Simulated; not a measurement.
# NaNbO3, a composed functional: a self-consistent calculation at fixed positions

Program: an electronic-structure code (development build), plane waves with its own PAW datasets. The cell matches entry 1011064 of the Crystallography Open Database, at 1.016 times its volume per atom.

## Input

Lengths are in Å, energies in eV and positions fractional. Keys for the starting density, mixing and convergence are left out.

```yaml
crystal:
  lattice:
    - [3.92627177, 0.0, 0.0]
    - [0.0, 3.92627177, 0.0]
    - [0.0, 0.0, 3.92627177]
  atoms:
    - { symbol: Na, position: [0.0, 0.0, 0.0] }
    - { symbol: Nb, position: [0.5, 0.5, 0.5] }
    - { symbol: O, position: [0.5, 0.5, 0.0] }
    - { symbol: O, position: [0.0, 0.5, 0.5] }
    - { symbol: O, position: [0.5, 0.0, 0.5] }
kpoints:
  mp_grid: { grid: [5, 5, 5], shift: [0.0, 0.0, 0.0] }
magnetization:
  spin_polarized: false
scf:
  occupations: { method: fermi_dirac }
  lower_state_search: "off"
hamiltonian:
  pseudopotentials: { kind: paw }
  xc: { exchange: { b88: 0.55, pbe: 0.45 }, correlation: lda }
basis:
  ecutwfc: 420
```

## Result

- Free energy: -7838.4263 eV per cell, -1567.6853 eV per atom (its zero depends on the PAW datasets)
- Energy extrapolated to zero smearing: -7838.4263 eV per cell
- Valence electrons: 40
- k-points at the start of the run: 10
- Spin: not polarised

Electrons near each atom are the smooth valence density's integral over a sphere (radii in Å: Na 1.40, Nb 1.40, O 0.95). The spheres may overlap, only waves up to 11 Å⁻¹ are summed, and the values aren't ionic charges.

| Atom | Electrons |
|---|---|
| Na 1 | 8.20 |
| Nb 2 | 12.16 |
| O 3 | 5.82 |
| O 4 | 5.82 |
| O 5 | 5.82 |

Long-wave Fourier components of the smooth valence density, as its integral over the cell times exp(-iG·r), in electrons:

| h k l | d, Å | Re | Im |
|---|---|---|---|
| 0 0 1 | 3.926 | -6.26 | 0.00 |
| 0 1 0 | 3.926 | -6.26 | 0.00 |
| 1 0 0 | 3.926 | -6.26 | 0.00 |
| 0 1 1 | 2.776 | 8.16 | 0.00 |
| 0 1 -1 | 2.776 | 8.16 | 0.00 |
| 1 0 1 | 2.776 | 8.16 | 0.00 |
| 1 0 -1 | 2.776 | 8.16 | 0.00 |
| 1 1 0 | 2.776 | 8.16 | 0.00 |
| 1 -1 0 | 2.776 | 8.16 | 0.00 |
| 1 1 1 | 2.267 | 11.9 | 0.00 |
| 1 1 -1 | 2.267 | 11.9 | 0.00 |
| 1 -1 1 | 2.267 | 11.9 | 0.00 |
| 1 -1 -1 | 2.267 | 11.9 | 0.00 |
| 0 0 2 | 1.963 | 17.9 | 0.00 |

This state isn't known to be the ground state.
